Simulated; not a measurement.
# K2DyF6, PBE: a self-consistent calculation at fixed positions

Program: an electronic-structure code (development build), plane waves with its own PAW datasets. The cell is a known structure type with other elements put in, then strained and with its atoms displaced. It was generated, and needn't be a real material.

## Input

Lengths are in Å, energies in eV and positions fractional. Keys for the starting density, mixing and convergence are left out.

```yaml
crystal:
  lattice:
    - [3.506829, 5.89443, -0.042658]
    - [-3.359767, 5.809524, 0.016721]
    - [-0.033972, -0.008567, 3.861479]
  atoms:
    - { symbol: K, position: [0.362892, 0.299561, 0.456089] }
    - { symbol: K, position: [0.676052, 0.714909, 0.542747] }
    - { symbol: Dy, position: [0.007274, 0.006739, 0.009002] }
    - { symbol: F, position: [0.229564, 0.787521, 0.451711] }
    - { symbol: F, position: [0.792193, 0.978018, 0.537369] }
    - { symbol: F, position: [0.976834, 0.247817, 0.529414] }
    - { symbol: F, position: [0.668134, 0.345253, 0.059381] }
    - { symbol: F, position: [0.355291, 0.970711, 0.972071] }
    - { symbol: F, position: [0.041555, 0.617418, 0.041481] }
kpoints:
  mp_grid: { grid: [3, 3, 5], shift: [0.0, 0.5, 0.0] }
magnetization:
  spin_polarized: false
scf:
  occupations: { method: fermi_dirac, width: 0.1295 }
  lower_state_search: "off"
hamiltonian:
  pseudopotentials: { kind: paw }
  xc: pbe
basis:
  ecutwfc: 420
```

## Result

- Free energy: -18536.9411 eV per cell, -2059.6601 eV per atom (its zero depends on the PAW datasets)
- Energy extrapolated to zero smearing: -18536.2978 eV per cell
- Valence electrons: 80
- k-points at the start of the run: 23
- Spin: not polarised

Electrons near each atom are the smooth valence density's integral over a sphere (radii in Å: K 1.40, Dy 1.40, F 0.96). The spheres may overlap, only waves up to 11 Å⁻¹ are summed, and the values aren't ionic charges.

| Atom | Electrons |
|---|---|
| K 1 | 7.82 |
| K 2 | 7.88 |
| Dy 3 | 17.57 |
| F 4 | 6.63 |
| F 5 | 6.68 |
| F 6 | 6.63 |
| F 7 | 6.60 |
| F 8 | 6.65 |
| F 9 | 6.59 |

Long-wave Fourier components of the smooth valence density, as its integral over the cell times exp(-iG·r), in electrons:

| h k l | d, Å | Re | Im |
|---|---|---|---|
| 1 0 0 | 5.986 | 17.1 | -0.14 |
| 0 1 0 | 5.857 | 19.1 | 0.41 |
| 1 1 0 | 5.851 | 15.8 | -1.44 |
| 0 0 1 | 3.861 | 2.42 | -2.86 |
| 1 -1 0 | 3.432 | 8.11 | -3.64 |
| 2 1 0 | 3.428 | 13.9 | 2.13 |
| 1 2 0 | 3.356 | 13.0 | -9.45 |
| 1 0 -1 | 3.270 | 13.8 | -3.14 |
| 0 1 1 | 3.243 | 6.20 | 2.81 |
| 1 1 -1 | 3.229 | 8.94 | 1.70 |
| 1 0 1 | 3.219 | 6.93 | -3.63 |
| 1 1 1 | 3.216 | 16.1 | -6.68 |
| 0 1 -1 | 3.205 | 8.51 | -4.37 |
| 2 0 0 | 2.993 | 4.40 | 0.66 |

This state isn't known to be the ground state.
